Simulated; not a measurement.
# S4Dy2, a composed functional: a self-consistent calculation at fixed positions

Program: an electronic-structure code (development build), plane waves with its own PAW datasets. The cell is a known structure type with other elements put in, at an estimated volume. It was generated, and needn't be a real material.

## Input

Lengths are in Å, energies in eV and positions fractional. Keys for the starting density, mixing and convergence are left out.

```yaml
crystal:
  lattice:
    - [3.962666, 0.0, 0.0]
    - [0.0, 3.962666, 0.0]
    - [0.0, 0.0, 7.99031]
  atoms:
    - { symbol: S, position: [0.0, 0.0, 0.0] }
    - { symbol: S, position: [0.5, 0.5, 0.0] }
    - { symbol: S, position: [0.5, 0.0, 0.66] }
    - { symbol: S, position: [0.0, 0.5, 0.34] }
    - { symbol: Dy, position: [0.5, 0.0, 0.24] }
    - { symbol: Dy, position: [0.0, 0.5, 0.76] }
kpoints:
  mp_grid: { grid: [5, 5, 3], shift: [0.0, 0.0, 0.5] }
magnetization:
  spin_polarized: false
scf:
  occupations: { method: fermi_dirac }
  lower_state_search: standard
hamiltonian:
  pseudopotentials: { kind: paw }
  xc: { exchange: r2scan, correlation: pbe }
basis:
  ecutwfc: 500
```

## Result

- Free energy: -24857.7141 eV per cell, -4142.9523 eV per atom (its zero depends on the PAW datasets)
- Energy extrapolated to zero smearing: -24857.4825 eV per cell
- Valence electrons: 64
- k-points at the start of the run: 38 (the crystal's symmetry wasn't imposed)
- Spin: not polarised

Electrons near each atom are the smooth valence density's integral over a sphere (radii in Å: S 1.32, Dy 1.40). The spheres may overlap, only waves up to 11 Å⁻¹ are summed, and the values aren't ionic charges.

| Atom | Electrons |
|---|---|
| S 1 | 5.33 |
| S 2 | 5.33 |
| S 3 | 5.31 |
| S 4 | 5.31 |
| Dy 5 | 17.72 |
| Dy 6 | 17.72 |

Long-wave Fourier components of the smooth valence density, as its integral over the cell times exp(-iG·r), in electrons:

| h k l | d, Å | Re | Im |
|---|---|---|---|
| 0 0 1 | 7.990 | 7.18 | 0.00 |
| 0 0 2 | 3.995 | -25.3 | 0.00 |
| 0 1 1 | 3.550 | 0.00 | -22.0 |
| 0 1 -1 | 3.550 | 0.00 | 22.0 |
| 1 0 1 | 3.550 | 0.00 | 22.0 |
| 1 0 -1 | 3.550 | 0.00 | -22.0 |
| 0 1 2 | 2.813 | 0.00 | -7.42 |
| 0 1 -2 | 2.813 | 0.00 | 7.42 |
| 1 0 2 | 2.813 | 0.00 | 7.42 |
| 1 0 -2 | 2.813 | 0.00 | -7.42 |
| 1 1 0 | 2.802 | -23.8 | 0.00 |
| 1 -1 0 | 2.802 | -23.8 | 0.00 |
| 0 0 3 | 2.663 | 3.59 | 0.00 |
| 1 1 1 | 2.644 | 4.78 | 0.00 |

This state isn't known to be the ground state.
